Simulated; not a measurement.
# P6CoSn, r2SCAN: a self-consistent calculation at fixed positions

Program: an electronic-structure code (development build), plane waves with its own PAW datasets. The cell is a known structure type with other elements put in, then strained and with its atoms displaced. It was generated, and needn't be a real material.

## Input

Lengths are in Å, energies in eV and positions fractional. Keys for the starting density, mixing and convergence are left out.

```yaml
crystal:
  lattice:
    - [5.910383, 0.015991, 0.019523]
    - [-2.941342, 5.110573, -0.01103]
    - [-2.933209, 1.69689, 5.199982]
  atoms:
    - { symbol: P, position: [0.404789, 0.935742, 0.281738] }
    - { symbol: P, position: [0.01142, 0.157696, 0.274413] }
    - { symbol: P, position: [0.82734, 0.639492, 0.175795] }
    - { symbol: P, position: [0.555805, 0.982871, 0.764658] }
    - { symbol: P, position: [0.024354, 0.882282, 0.771391] }
    - { symbol: P, position: [0.167449, 0.370463, 0.773745] }
    - { symbol: Co, position: [0.486146, 0.51483, 0.460074] }
    - { symbol: Sn, position: [0.050359, 0.01959, 0.033837] }
kpoints:
  mp_grid: { grid: [4, 4, 4], shift: [0.5, 0.0, 0.0] }
magnetization:
  spin_polarized: false
scf:
  occupations: { method: gaussian, width: 0.0348 }
  lower_state_search: "off"
hamiltonian:
  pseudopotentials: { kind: paw }
  xc: r2scan
total_charge: 1
basis:
  ecutwfc: 500
```

## Result

- Free energy: -15711.1398 eV per cell, -1963.8925 eV per atom (its zero depends on the PAW datasets)
- Energy extrapolated to zero smearing: -15711.1381 eV per cell
- Valence electrons: 60
- k-points at the start of the run: 32
- Spin: not polarised

Electrons near each atom are the smooth valence density's integral over a sphere (radii in Å: P 1.39, Co 1.39, Sn 1.40). The spheres may overlap, only waves up to 11 Å⁻¹ are summed, and the values aren't ionic charges.

| Atom | Electrons |
|---|---|
| P 1 | 4.60 |
| P 2 | 4.41 |
| P 3 | 4.78 |
| P 4 | 3.99 |
| P 5 | 4.63 |
| P 6 | 4.79 |
| Co 7 | 15.98 |
| Sn 8 | 14.42 |

Long-wave Fourier components of the smooth valence density, as its integral over the cell times exp(-iG·r), in electrons:

| h k l | d, Å | Re | Im |
|---|---|---|---|
| 0 0 1 | 5.210 | -1.92 | -5.80 |
| 1 0 0 | 4.883 | -0.47 | -6.19 |
| 0 1 0 | 4.865 | 2.17 | 1.27 |
| 1 -1 -1 | 4.845 | -0.05 | -0.34 |
| 1 -1 0 | 4.287 | 24.4 | 1.53 |
| 0 1 1 | 4.281 | 23.2 | 0.46 |
| 1 0 -1 | 4.278 | 23.0 | -2.08 |
| 1 0 1 | 3.117 | 21.4 | 0.76 |
| 0 1 -1 | 3.107 | 19.0 | -3.10 |
| 1 -1 -2 | 3.094 | 22.2 | -2.61 |
| 1 1 0 | 2.962 | 16.2 | -4.96 |
| 2 -1 -1 | 2.955 | 16.5 | -2.60 |
| 1 -2 -1 | 2.948 | 15.9 | 0.53 |
| 1 -1 1 | 2.673 | -4.53 | -8.44 |

This state isn't known to be the ground state.
